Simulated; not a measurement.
# I6Ti, r2SCAN with spin-orbit coupling: a self-consistent calculation at fixed positions

Program: an electronic-structure code (development build), plane waves with its own PAW datasets. The cell is a crystal's, with a point defect. It was generated, and needn't be a real material.

## Input

Lengths are in Å, energies in eV and positions fractional. Keys for the starting density, mixing and convergence are left out.

```yaml
crystal:
  lattice:
    - [7.084036, 0.049128, -0.039736]
    - [-3.499472, 6.164973, 0.024296]
    - [-0.036223, 0.004661, 6.308472]
  atoms:
    - { symbol: I, position: [0.333921, 0.993059, 0.247662] }
    - { symbol: I, position: [0.3186, 0.317897, 0.754004] }
    - { symbol: I, position: [0.014923, 0.32161, 0.237839] }
    - { symbol: I, position: [0.68195, 0.004327, 0.753483] }
    - { symbol: I, position: [0.680755, 0.677958, 0.259213] }
    - { symbol: I, position: [0.997073, 0.685643, 0.750006] }
    - { symbol: Ti, position: [0.988883, 0.992088, 0.496081] }
kpoints:
  mp_grid: { grid: [3, 3, 3], shift: [0.0, 0.5, 0.0] }
magnetization:
  noncollinear: true
  spin_orbit: true
scf:
  occupations: { method: fermi_dirac, width: 0.0139 }
hamiltonian:
  pseudopotentials: { kind: paw_fr }
  xc: r2scan
basis:
  ecutwfc: 500
```

## Result

- Free energy: -47603.1105 eV per cell, -6800.4444 eV per atom (its zero depends on the PAW datasets)
- Energy extrapolated to zero smearing: -47603.1067 eV per cell
- Valence electrons: 114
- k-points at the start of the run: 14
- Spin: spinor wavefunctions, with every site's spin moment under 0.01 μB

Electrons near each atom are the smooth valence density's integral over a sphere (radii in Å: I 1.40, Ti 1.40). The spheres may overlap, only waves up to 11 Å⁻¹ are summed, and the values aren't ionic charges.

| Atom | Electrons |
|---|---|
| I 1 | 15.00 |
| I 2 | 15.00 |
| I 3 | 15.02 |
| I 4 | 15.02 |
| I 5 | 15.05 |
| I 6 | 15.04 |
| Ti 7 | 10.63 |

Long-wave Fourier components of the smooth valence density, as its integral over the cell times exp(-iG·r), in electrons:

| h k l | d, Å | Re | Im |
|---|---|---|---|
| 0 0 1 | 6.308 | -9.17 | -0.19 |
| 0 1 0 | 6.189 | 15.0 | 0.87 |
| 1 0 0 | 6.185 | 13.7 | 0.26 |
| 1 -1 0 | 6.112 | 14.6 | 0.87 |
| 1 0 -1 | 4.437 | -7.10 | -2.69 |
| 0 1 1 | 4.421 | -7.92 | -1.73 |
| 0 1 -1 | 4.414 | -9.52 | -2.93 |
| 1 -1 -1 | 4.413 | -11.4 | 0.09 |
| 1 0 1 | 4.396 | -8.91 | -0.56 |
| 1 -1 1 | 4.366 | -8.51 | 1.59 |
| 1 1 0 | 3.587 | -27.4 | 1.83 |
| 1 -2 0 | 3.544 | -29.8 | 0.64 |
| 2 -1 0 | 3.542 | -21.0 | 2.56 |
| 0 0 2 | 3.154 | -55.5 | 0.64 |

This state isn't known to be the ground state.
